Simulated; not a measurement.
# Si8Na8, r2SCAN: a self-consistent calculation at fixed positions

Program: an electronic-structure code (development build), plane waves with its own PAW datasets. The cell is strained, with displaced atoms. It was generated, and needn't be a real material.

## Input

Lengths are in Å, energies in eV and positions fractional. Keys for the starting density, mixing and convergence are left out.

```yaml
crystal:
  lattice:
    - [-0.043581, 6.488232, -0.023901]
    - [6.111866, -3.284578, 0.019025]
    - [-0.731419, 3.284344, -9.717605]
  atoms:
    - { symbol: Si, position: [0.365729, 0.944908, 0.814526] }
    - { symbol: Si, position: [0.26816, 0.584483, 0.68836] }
    - { symbol: Si, position: [0.632865, 0.043617, 0.187336] }
    - { symbol: Si, position: [0.76427, 0.444561, 0.313626] }
    - { symbol: Si, position: [0.152571, 0.8625, 0.64018] }
    - { symbol: Si, position: [0.934525, 0.672852, 0.859006] }
    - { symbol: Si, position: [0.885006, 0.187038, 0.341447] }
    - { symbol: Si, position: [0.039343, 0.312014, 0.14838] }
    - { symbol: Na, position: [0.680573, 0.312663, 0.643121] }
    - { symbol: Na, position: [0.970868, 0.150302, 0.861506] }
    - { symbol: Na, position: [0.316829, 0.667419, 0.358349] }
    - { symbol: Na, position: [0.011165, 0.856838, 0.144007] }
    - { symbol: Na, position: [0.479939, 0.696393, 0.949263] }
    - { symbol: Na, position: [0.709722, 0.806988, 0.54711] }
    - { symbol: Na, position: [0.538042, 0.308746, 0.059669] }
    - { symbol: Na, position: [0.261919, 0.213876, 0.460137] }
kpoints:
  mp_grid: { grid: [3, 3, 2], shift: [0.0, 0.5, 0.5] }
magnetization:
  spin_polarized: false
scf:
  occupations: { method: fermi_dirac, width: 0.0271 }
  lower_state_search: "off"
hamiltonian:
  pseudopotentials: { kind: paw }
  xc: r2scan
basis:
  ecutwfc: 500
```

## Result

- Free energy: -17021.4055 eV per cell, -1063.8378 eV per atom (its zero depends on the PAW datasets)
- Energy extrapolated to zero smearing: -17021.4055 eV per cell
- Valence electrons: 104
- k-points at the start of the run: 9
- Spin: not polarised

Electrons near each atom are the smooth valence density's integral over a sphere (radii in Å: Si 1.40, Na 1.40). The spheres may overlap, only waves up to 11 Å⁻¹ are summed, and the values aren't ionic charges.

| Atom | Electrons |
|---|---|
| Si 1 | 3.33 |
| Si 2 | 3.25 |
| Si 3 | 3.34 |
| Si 4 | 3.28 |
| Si 5 | 3.24 |
| Si 6 | 3.23 |
| Si 7 | 3.68 |
| Si 8 | 3.65 |
| Na 9 | 8.23 |
| Na 10 | 8.23 |
| Na 11 | 8.24 |
| Na 12 | 8.24 |
| Na 13 | 8.27 |
| Na 14 | 8.30 |
| Na 15 | 8.27 |
| Na 16 | 8.28 |

Long-wave Fourier components of the smooth valence density, as the integral over the cell of the density times exp(-iG·r), in electrons:

| h k l | d, Å | Re | Im |
|---|---|---|---|
| 0 0 1 | 9.705 | -0.07 | -0.57 |
| 0 1 0 | 6.073 | 2.60 | -0.84 |
| 1 -1 1 | 5.580 | -1.79 | -2.53 |
| 1 0 0 | 5.504 | -3.84 | 1.48 |
| 1 -1 0 | 5.455 | 5.20 | 3.37 |
| 1 0 1 | 5.421 | -3.58 | 0.80 |
| 0 1 -1 | 5.328 | 1.41 | -0.87 |
| 0 1 1 | 4.985 | 2.34 | 1.84 |
| 0 0 2 | 4.852 | 8.84 | -1.15 |
| 1 -1 2 | 4.391 | -6.82 | 1.41 |
| 1 0 -1 | 4.335 | 8.04 | 3.68 |
| 1 0 2 | 4.215 | 0.87 | 1.36 |
| 1 -1 -1 | 4.213 | 2.60 | -0.60 |
| 0 1 -2 | 3.936 | 1.89 | 2.19 |

This state isn't known to be the ground state.
